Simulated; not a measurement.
# Cl6K2Mn, PBE: a self-consistent calculation at fixed positions

Program: an electronic-structure code (development build), plane waves with its own PAW datasets. The cell is strained, with displaced atoms. It was generated, and needn't be a real material.

## Input

Lengths are in Å, energies in eV and positions fractional. Keys for the starting density, mixing and convergence are left out.

```yaml
crystal:
  lattice:
    - [-0.021064, 4.963064, 5.011093]
    - [4.923465, -0.009491, 4.99952]
    - [4.917291, 4.945317, -0.003318]
  atoms:
    - { symbol: Cl, position: [0.776653, 0.224524, 0.218481] }
    - { symbol: Cl, position: [0.252808, 0.789763, 0.241974] }
    - { symbol: Cl, position: [0.213874, 0.79178, 0.753748] }
    - { symbol: Cl, position: [0.764081, 0.217606, 0.778465] }
    - { symbol: Cl, position: [0.207902, 0.241359, 0.771467] }
    - { symbol: Cl, position: [0.780013, 0.750315, 0.257977] }
    - { symbol: K, position: [0.231975, 0.253829, 0.253749] }
    - { symbol: K, position: [0.745985, 0.752156, 0.749921] }
    - { symbol: Mn, position: [0.995419, 0.008993, 0.978595] }
kpoints:
  mp_grid: { grid: [3, 3, 3], shift: [0.5, 0.5, 0.0] }
magnetization:
  spin_polarized: false
scf:
  occupations: { method: fermi_dirac }
  lower_state_search: "off"
hamiltonian:
  pseudopotentials: { kind: paw }
  xc: pbe
basis:
  ecutwfc: 420
```

## Result

- Free energy: -13462.2473 eV per cell, -1495.8053 eV per atom (its zero depends on the PAW datasets)
- Energy extrapolated to zero smearing: -13462.0500 eV per cell
- Valence electrons: 75
- k-points at the start of the run: 14
- Spin: not polarised

Electrons near each atom are the smooth valence density's integral over a sphere (radii in Å: Cl 1.28, K 1.40, Mn 1.40). The spheres may overlap, only waves up to 11 Å⁻¹ are summed, and the values aren't ionic charges.

| Atom | Electrons |
|---|---|
| Cl 1 | 6.21 |
| Cl 2 | 6.15 |
| Cl 3 | 6.23 |
| Cl 4 | 6.25 |
| Cl 5 | 6.21 |
| Cl 6 | 6.17 |
| K 7 | 7.79 |
| K 8 | 7.78 |
| Mn 9 | 14.87 |

Long-wave Fourier components of the smooth valence density, as the integral over the cell of the density times exp(-iG·r), in electrons:

| h k l | d, Å | Re | Im |
|---|---|---|---|
| 1 0 0 | 5.753 | 19.2 | 0.54 |
| 0 1 0 | 5.735 | 18.5 | -0.83 |
| 0 0 1 | 5.725 | 16.0 | 1.57 |
| 1 1 1 | 5.720 | 15.7 | 1.43 |
| 1 1 0 | 5.007 | 10.0 | -2.82 |
| 1 0 1 | 4.959 | 9.54 | 3.25 |
| 0 1 1 | 4.931 | 10.3 | -0.64 |
| 2 1 1 | 3.526 | 14.7 | 5.17 |
| 0 1 -1 | 3.520 | 14.2 | -4.73 |
| 1 0 -1 | 3.518 | 14.7 | -0.78 |
| 1 2 1 | 3.508 | 14.2 | -0.63 |
| 1 -1 0 | 3.506 | 14.8 | 1.68 |
| 1 1 2 | 3.487 | 13.9 | 2.49 |
| 2 1 0 | 3.018 | 6.36 | -0.28 |

This state isn't known to be the ground state. Spin polarisation was switched off, and a magnetic state may lie much lower.
